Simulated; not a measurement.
# Sc12Os4C16, PBE: a self-consistent calculation at fixed positions

Program: an electronic-structure code (development build), plane waves with its own PAW datasets. The cell is strained, with displaced atoms. It was generated, and needn't be a real material.

## Input

Lengths are in Å, energies in eV and positions fractional. Keys for the starting density, mixing and convergence are left out.

```yaml
crystal:
  lattice:
    - [0.010764, 8.770009, 0.006856]
    - [6.527348, 0.007995, -0.000674]
    - [1.635154, 2.189773, -6.063426]
  atoms:
    - { symbol: Sc, position: [0.234522, 0.006895, 0.00122] }
    - { symbol: Sc, position: [0.248405, 0.493543, 0.992658] }
    - { symbol: Sc, position: [0.762754, 0.96264, 0.007543] }
    - { symbol: Sc, position: [0.75938, 0.537021, 0.991903] }
    - { symbol: Sc, position: [0.069779, 0.104519, 0.614068] }
    - { symbol: Sc, position: [0.084988, 0.594424, 0.608309] }
    - { symbol: Sc, position: [0.588436, 0.094799, 0.620096] }
    - { symbol: Sc, position: [0.589807, 0.564538, 0.646616] }
    - { symbol: Sc, position: [0.394985, 0.398741, 0.374116] }
    - { symbol: Sc, position: [0.411898, 0.885725, 0.394207] }
    - { symbol: Sc, position: [0.910467, 0.387415, 0.392543] }
    - { symbol: Sc, position: [0.891207, 0.892313, 0.380221] }
    - { symbol: Os, position: [0.015259, 0.259992, 0.986294] }
    - { symbol: Os, position: [0.997056, 0.747287, 0.010402] }
    - { symbol: Os, position: [0.481266, 0.255557, 0.024345] }
    - { symbol: Os, position: [0.491385, 0.779002, 0.000899] }
    - { symbol: C, position: [0.242822, 0.20029, 0.275444] }
    - { symbol: C, position: [0.27792, 0.725903, 0.231449] }
    - { symbol: C, position: [0.763458, 0.191467, 0.237178] }
    - { symbol: C, position: [0.750267, 0.694944, 0.242157] }
    - { symbol: C, position: [0.093399, 0.191765, 0.276507] }
    - { symbol: C, position: [0.094482, 0.702259, 0.254957] }
    - { symbol: C, position: [0.598883, 0.19992, 0.25754] }
    - { symbol: C, position: [0.595622, 0.681544, 0.268266] }
    - { symbol: C, position: [0.238503, 0.302302, 0.732694] }
    - { symbol: C, position: [0.242376, 0.795525, 0.716765] }
    - { symbol: C, position: [0.718163, 0.300868, 0.756725] }
    - { symbol: C, position: [0.728703, 0.826519, 0.693252] }
    - { symbol: C, position: [0.405417, 0.339547, 0.730309] }
    - { symbol: C, position: [0.404985, 0.843729, 0.749646] }
    - { symbol: C, position: [0.864568, 0.324086, 0.745336] }
    - { symbol: C, position: [0.917301, 0.81456, 0.702414] }
kpoints:
  mp_grid: { grid: [2, 3, 3], shift: [0.0, 0.5, 0.0] }
magnetization:
  spin_polarized: false
scf:
  occupations: { method: fermi_dirac }
  lower_state_search: "off"
hamiltonian:
  pseudopotentials: { kind: paw }
  xc: pbe
basis:
  ecutwfc: 420
```

## Result

- Free energy: -75187.5701 eV per cell, -2349.6116 eV per atom (its zero depends on the PAW datasets)
- Energy extrapolated to zero smearing: -75187.4007 eV per cell
- Valence electrons: 260
- k-points at the start of the run: 10
- Spin: not polarised

Electrons near each atom are the smooth valence density's integral over a sphere (radii in Å: Sc 1.40, Os 1.40, C 1.06). The spheres may overlap, only waves up to 11 Å⁻¹ are summed, and the values aren't ionic charges.

| Atom | Electrons |
|---|---|
| Sc 1 | 10.33 |
| Sc 2 | 10.25 |
| Sc 3 | 10.36 |
| Sc 4 | 10.23 |
| Sc 5 | 10.22 |
| Sc 6 | 10.13 |
| Sc 7 | 10.23 |
| Sc 8 | 10.26 |
| Sc 9 | 10.14 |
| Sc 10 | 10.18 |
| Sc 11 | 10.13 |
| Sc 12 | 10.31 |
| Os 13 | 15.25 |
| Os 14 | 15.34 |
| Os 15 | 15.29 |
| Os 16 | 15.46 |
| C 17 | 4.46 |
| C 18 | 4.16 |
| C 19 | 4.17 |
| C 20 | 4.55 |
| C 21 | 4.53 |
| C 22 | 4.13 |
| C 23 | 4.25 |
| C 24 | 4.46 |
| C 25 | 4.18 |
| C 26 | 3.97 |
| C 27 | 4.51 |
| C 28 | 3.96 |
| C 29 | 4.22 |
| C 30 | 4.18 |
| C 31 | 4.48 |
| C 32 | 4.02 |

Long-wave Fourier components of the smooth valence density, as its integral over the cell times exp(-iG·r), in electrons:

| h k l | d, Å | Re | Im |
|---|---|---|---|
| 1 0 0 | 8.252 | 1.72 | -1.58 |
| 0 1 0 | 6.303 | 0.18 | 1.71 |
| 0 0 1 | 6.065 | 32.6 | -0.53 |
| 1 0 1 | 5.940 | -1.77 | -2.92 |
| 1 -1 0 | 5.230 | 4.84 | 1.50 |
| 0 1 1 | 5.080 | 1.52 | 0.97 |
| 1 1 0 | 4.814 | -6.39 | 1.16 |
| 1 1 1 | 4.811 | -2.69 | 0.81 |
| 1 0 -1 | 4.248 | 0.92 | -3.11 |
| 2 0 0 | 4.126 | 25.6 | 3.68 |
| 2 0 1 | 4.122 | 16.9 | 1.79 |
| 1 -1 -1 | 3.963 | 4.11 | -0.19 |
| 1 -1 1 | 3.959 | 3.57 | -4.25 |
| 0 1 -1 | 3.894 | -1.76 | 5.54 |

This state isn't known to be the ground state.
